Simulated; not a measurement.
# Er4Ge6, r2SCAN: a self-consistent calculation at fixed positions

Program: an electronic-structure code (development build), plane waves with its own PAW datasets. The cell is a known structure type with other elements put in, at an estimated volume. It was generated, and needn't be a real material.

## Input

Lengths are in Å, energies in eV and positions fractional. Keys for the starting density, mixing and convergence are left out.

```yaml
crystal:
  lattice:
    - [0.0, 5.82602572, 0.0]
    - [5.82602572, 0.0, 0.0]
    - [2.91301236, 2.91301236, -6.96087771]
  atoms:
    - { symbol: Er, position: [0.25, 0.75, 0.5], spin: 3.0 }
    - { symbol: Ge, position: [0.9941, 0.2891, 0.0118] }
    - { symbol: Ge, position: [0.7109, 0.0059, 0.9882] }
    - { symbol: Ge, position: [0.9941, 0.6991, 0.0118] }
    - { symbol: Ge, position: [0.3009, 0.0059, 0.9882] }
    - { symbol: Ge, position: [0.1398, 0.1398, 0.7204] }
    - { symbol: Ge, position: [0.8602, 0.8602, 0.2796] }
    - { symbol: Er, position: [0.388, 0.388, 0.224], spin: 3.0 }
    - { symbol: Er, position: [0.612, 0.612, 0.776], spin: 3.0 }
    - { symbol: Er, position: [0.75, 0.25, 0.5], spin: 3.0 }
kpoints:
  mp_grid: { grid: [4, 4, 3], shift: [0.0, 0.0, 0.5] }
magnetization:
  spin_polarized: true
scf:
  occupations: { method: fermi_dirac }
hamiltonian:
  pseudopotentials: { kind: paw }
  xc: r2scan
basis:
  ecutwfc: 500
```

## Result

- Free energy: -74213.2168 eV per cell, -7421.3217 eV per atom (its zero depends on the PAW datasets)
- Energy extrapolated to zero smearing: -74212.9750 eV per cell
- Valence electrons: 172
- k-points at the start of the run: 17
- Spin: collinear
- Total spin moment of the cell: about 12.0 μB

Electrons near each atom are the smooth valence density's integral over a sphere (radii in Å: Er 1.40, Ge 1.40). The spheres may overlap, only waves up to 11 Å⁻¹ are summed, and the values aren't ionic charges. The spin moments are the program's own, from other spheres that don't overlap.

| Atom | Electrons | Spin moment, μB |
|---|---|---|
| Er 1 | 19.79 | 2.91 |
| Ge 2 | 13.20 | -0.01 |
| Ge 3 | 13.20 | -0.01 |
| Ge 4 | 13.20 | -0.01 |
| Ge 5 | 13.20 | -0.01 |
| Ge 6 | 12.99 | -0.01 |
| Ge 7 | 12.99 | -0.01 |
| Er 8 | 19.82 | 2.81 |
| Er 9 | 19.82 | 2.81 |
| Er 10 | 19.75 | 2.92 |

Long-wave Fourier components of the smooth valence density, as the integral over the cell of the density times exp(-iG·r), in electrons:

| h k l | d, Å | Re | Im |
|---|---|---|---|
| 0 0 1 | 6.961 | 13.2 | 0.00 |
| 0 1 0 | 5.374 | 4.69 | -1.17 |
| 0 1 1 | 5.374 | 4.69 | 1.17 |
| 1 0 0 | 5.374 | 4.69 | 1.17 |
| 1 0 1 | 5.374 | 4.69 | -1.17 |
| 1 1 1 | 4.120 | 9.97 | 0.00 |
| 1 -1 0 | 4.120 | 9.98 | 0.00 |
| 0 1 2 | 3.630 | 13.0 | 3.04 |
| 1 0 2 | 3.630 | 13.0 | -3.04 |
| 0 1 -1 | 3.630 | 13.0 | -3.04 |
| 1 0 -1 | 3.630 | 13.0 | 3.04 |
| 1 1 0 | 3.545 | 21.1 | 0.00 |
| 1 1 2 | 3.545 | 21.1 | 0.00 |
| 1 -1 1 | 3.545 | 21.0 | 0.00 |

This state isn't known to be the ground state. An open f shell has many self-consistent states, and a run often ends in a higher one.
